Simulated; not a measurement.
# Ba2RhO6Re, PBE: a self-consistent calculation at fixed positions

Program: an electronic-structure code (development build), plane waves with its own PAW datasets. The cell is a known structure type with other elements put in, then strained and with its atoms displaced. It was generated, and needn't be a real material.

## Input

Lengths are in Å, energies in eV and positions fractional. Keys for the starting density, mixing and convergence are left out.

```yaml
crystal:
  lattice:
    - [-0.055183, 4.010354, 4.021471]
    - [3.830808, 0.075469, 3.890819]
    - [3.954717, 4.003612, -0.048441]
  atoms:
    - { symbol: Ba, position: [0.250563, 0.263773, 0.245192] }
    - { symbol: Ba, position: [0.769907, 0.752166, 0.721077] }
    - { symbol: Rh, position: [0.495091, 0.498592, 0.504835] }
    - { symbol: O, position: [0.741275, 0.226915, 0.266899] }
    - { symbol: O, position: [0.243174, 0.775271, 0.260247] }
    - { symbol: O, position: [0.274832, 0.750023, 0.734238] }
    - { symbol: O, position: [0.738324, 0.251776, 0.776166] }
    - { symbol: O, position: [0.26412, 0.254121, 0.723058] }
    - { symbol: O, position: [0.750154, 0.765963, 0.225349] }
    - { symbol: Re, position: [0.012515, 0.983273, 0.996137] }
kpoints:
  mp_grid: { grid: [4, 4, 4], shift: [0.5, 0.0, 0.5] }
magnetization:
  spin_polarized: false
scf:
  occupations: { method: fermi_dirac }
  lower_state_search: "off"
hamiltonian:
  pseudopotentials: { kind: paw }
  xc: pbe
basis:
  ecutwfc: 420
```

## Result

- Free energy: -32577.0950 eV per cell, -3257.7095 eV per atom (its zero depends on the PAW datasets)
- Energy extrapolated to zero smearing: -32576.9626 eV per cell
- Valence electrons: 88
- k-points at the start of the run: 32
- Spin: not polarised

Electrons near each atom are the smooth valence density's integral over a sphere (radii in Å: Ba 1.40, Rh 1.40, O 0.95, Re 1.40). The spheres may overlap, only waves up to 11 Å⁻¹ are summed, and the values aren't ionic charges.

| Atom | Electrons |
|---|---|
| Ba 1 | 7.48 |
| Ba 2 | 7.49 |
| Rh 3 | 17.09 |
| O 4 | 5.74 |
| O 5 | 5.76 |
| O 6 | 5.80 |
| O 7 | 5.74 |
| O 8 | 5.76 |
| O 9 | 5.75 |
| Re 10 | 14.30 |

Long-wave Fourier components of the smooth valence density, as its integral over the cell times exp(-iG·r), in electrons:

| h k l | d, Å | Re | Im |
|---|---|---|---|
| 1 0 0 | 4.641 | -3.47 | -1.23 |
| 0 0 1 | 4.632 | -3.98 | 0.50 |
| 1 1 1 | 4.556 | -1.42 | 0.47 |
| 0 1 0 | 4.441 | -1.00 | 0.95 |
| 1 1 0 | 3.977 | 22.5 | 3.04 |
| 1 0 1 | 3.968 | 22.5 | 0.23 |
| 0 1 1 | 3.917 | 22.3 | -1.25 |
| 1 0 -1 | 2.856 | 15.4 | 2.46 |
| 2 1 1 | 2.839 | 15.1 | 0.10 |
| 1 1 2 | 2.813 | 15.0 | 4.87 |
| 0 1 -1 | 2.780 | 14.7 | 2.39 |
| 1 -1 0 | 2.763 | 14.5 | -1.25 |
| 1 2 1 | 2.729 | 13.9 | -1.58 |
| 2 1 0 | 2.435 | -5.21 | -0.87 |

This state isn't known to be the ground state.
